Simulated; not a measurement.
# Na4In2Sb2, r2SCAN: a self-consistent calculation at fixed positions

Program: an electronic-structure code (development build), plane waves with its own PAW datasets. The cell is a known structure type with other elements put in, at an estimated volume. It was generated, and needn't be a real material.

## Input

Lengths are in Å, energies in eV and positions fractional. Keys for the starting density, mixing and convergence are left out.

```yaml
crystal:
  lattice:
    - [4.785882, 4.070472, 0.0]
    - [4.785882, -4.070472, 0.0]
    - [0.0, 0.0, -5.946814]
  atoms:
    - { symbol: Na, position: [0.6752, 0.9706, 0.75] }
    - { symbol: Na, position: [0.3248, 0.0294, 0.25] }
    - { symbol: Na, position: [0.9706, 0.6752, 0.25] }
    - { symbol: Na, position: [0.0294, 0.3248, 0.75] }
    - { symbol: In, position: [0.5, 0.5, 0.0] }
    - { symbol: In, position: [0.5, 0.5, 0.5] }
    - { symbol: Sb, position: [0.2127, 0.7873, 0.75] }
    - { symbol: Sb, position: [0.7873, 0.2127, 0.25] }
kpoints:
  mp_grid: { grid: [3, 3, 3], shift: [0.0, 0.0, 0.0] }
magnetization:
  spin_polarized: false
scf:
  occupations: { method: fermi_dirac }
  lower_state_search: "off"
hamiltonian:
  pseudopotentials: { kind: paw }
  xc: r2scan
basis:
  ecutwfc: 500
```

## Result

- Free energy: -30177.8952 eV per cell, -3772.2369 eV per atom (its zero depends on the PAW datasets)
- Energy extrapolated to zero smearing: -30177.8191 eV per cell
- Valence electrons: 92
- k-points at the start of the run: 8
- Spin: not polarised

Electrons near each atom are the smooth valence density's integral over a sphere (radii in Å: Na 1.40, In 1.40, Sb 1.40). The spheres may overlap, only waves up to 11 Å⁻¹ are summed, and the values aren't ionic charges.

| Atom | Electrons |
|---|---|
| Na 1 | 8.20 |
| Na 2 | 8.20 |
| Na 3 | 8.20 |
| Na 4 | 8.20 |
| In 5 | 11.51 |
| In 6 | 11.51 |
| Sb 7 | 13.16 |
| Sb 8 | 13.16 |

Long-wave Fourier components of the smooth valence density, as its integral over the cell times exp(-iG·r), in electrons:

| h k l | d, Å | Re | Im |
|---|---|---|---|
| 0 1 0 | 6.201 | -7.69 | 0.00 |
| 1 0 0 | 6.201 | -7.69 | 0.00 |
| 1 1 0 | 4.786 | 25.5 | 0.00 |
| 0 1 1 | 4.292 | -11.5 | 0.00 |
| 0 1 -1 | 4.292 | 11.5 | 0.00 |
| 1 0 1 | 4.292 | 11.5 | 0.00 |
| 1 0 -1 | 4.292 | -11.5 | 0.00 |
| 1 -1 0 | 4.071 | -9.08 | 0.00 |
| 1 -1 1 | 3.359 | -17.6 | 0.00 |
| 1 -1 -1 | 3.359 | 17.6 | 0.00 |
| 0 2 0 | 3.101 | 3.88 | 0.00 |
| 2 0 0 | 3.101 | 3.88 | 0.00 |
| 0 0 2 | 2.973 | -29.3 | 0.00 |
| 1 2 0 | 2.971 | -26.4 | 0.00 |

This state isn't known to be the ground state.
